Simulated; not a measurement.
# Cl2N2Ti2, r2SCAN: a self-consistent calculation at fixed positions

Program: an electronic-structure code (development build), plane waves with its own PAW datasets. The cell matches entry 1537490 of the Crystallography Open Database, at 1.030 times its volume per atom.

## Input

Lengths are in Å, energies in eV and positions fractional. Keys for the starting density, mixing and convergence are left out.

```yaml
crystal:
  lattice:
    - [3.97571926, 0.0, 0.0]
    - [0.0, 3.29004149, 0.0]
    - [0.0, 0.0, 7.87974025]
  atoms:
    - { symbol: Cl, position: [0.0, 0.0, 0.33] }
    - { symbol: Cl, position: [0.5, 0.5, 0.67] }
    - { symbol: "N", position: [0.0, 0.0, 0.95] }
    - { symbol: "N", position: [0.5, 0.5, 0.05] }
    - { symbol: Ti, position: [0.0, 0.5, 0.1] }
    - { symbol: Ti, position: [0.5, 0.0, 0.9] }
kpoints:
  mp_grid: { grid: [5, 6, 3], shift: [0.5, 0.0, 0.0] }
magnetization:
  spin_polarized: false
scf:
  occupations: { method: fermi_dirac }
  lower_state_search: "off"
hamiltonian:
  pseudopotentials: { kind: paw }
  xc: r2scan
basis:
  ecutwfc: 500
```

## Result

- Free energy: -7956.2929 eV per cell, -1326.0488 eV per atom (its zero depends on the PAW datasets)
- Energy extrapolated to zero smearing: -7956.2928 eV per cell
- Valence electrons: 48
- k-points at the start of the run: 24
- Spin: not polarised

Electrons near each atom are the smooth valence density's integral over a sphere (radii in Å: Cl 1.28, N 1.02, Ti 1.40). The spheres may overlap, only waves up to 11 Å⁻¹ are summed, and the values aren't ionic charges.

| Atom | Electrons |
|---|---|
| Cl 1 | 6.25 |
| Cl 2 | 6.25 |
| N 3 | 5.01 |
| N 4 | 5.01 |
| Ti 5 | 11.44 |
| Ti 6 | 11.44 |

Long-wave Fourier components of the smooth valence density, as its integral over the cell times exp(-iG·r), in electrons:

| h k l | d, Å | Re | Im |
|---|---|---|---|
| 0 0 1 | 7.880 | 20.5 | 0.00 |
| 0 0 2 | 3.940 | 6.91 | 0.00 |
| 1 0 1 | 3.550 | 0.00 | -14.5 |
| 1 0 -1 | 3.550 | 0.00 | 14.5 |
| 0 1 1 | 3.036 | 0.00 | 4.29 |
| 0 1 -1 | 3.036 | 0.00 | -4.29 |
| 1 0 2 | 2.799 | 0.00 | -3.83 |
| 1 0 -2 | 2.799 | 0.00 | 3.83 |
| 0 0 3 | 2.627 | 5.42 | 0.00 |
| 1 1 0 | 2.535 | -1.17 | 0.00 |
| 1 -1 0 | 2.535 | -1.17 | 0.00 |
| 0 1 2 | 2.525 | 0.00 | 19.6 |
| 0 1 -2 | 2.525 | 0.00 | -19.6 |
| 1 1 1 | 2.413 | -6.46 | 0.00 |

This state isn't known to be the ground state.
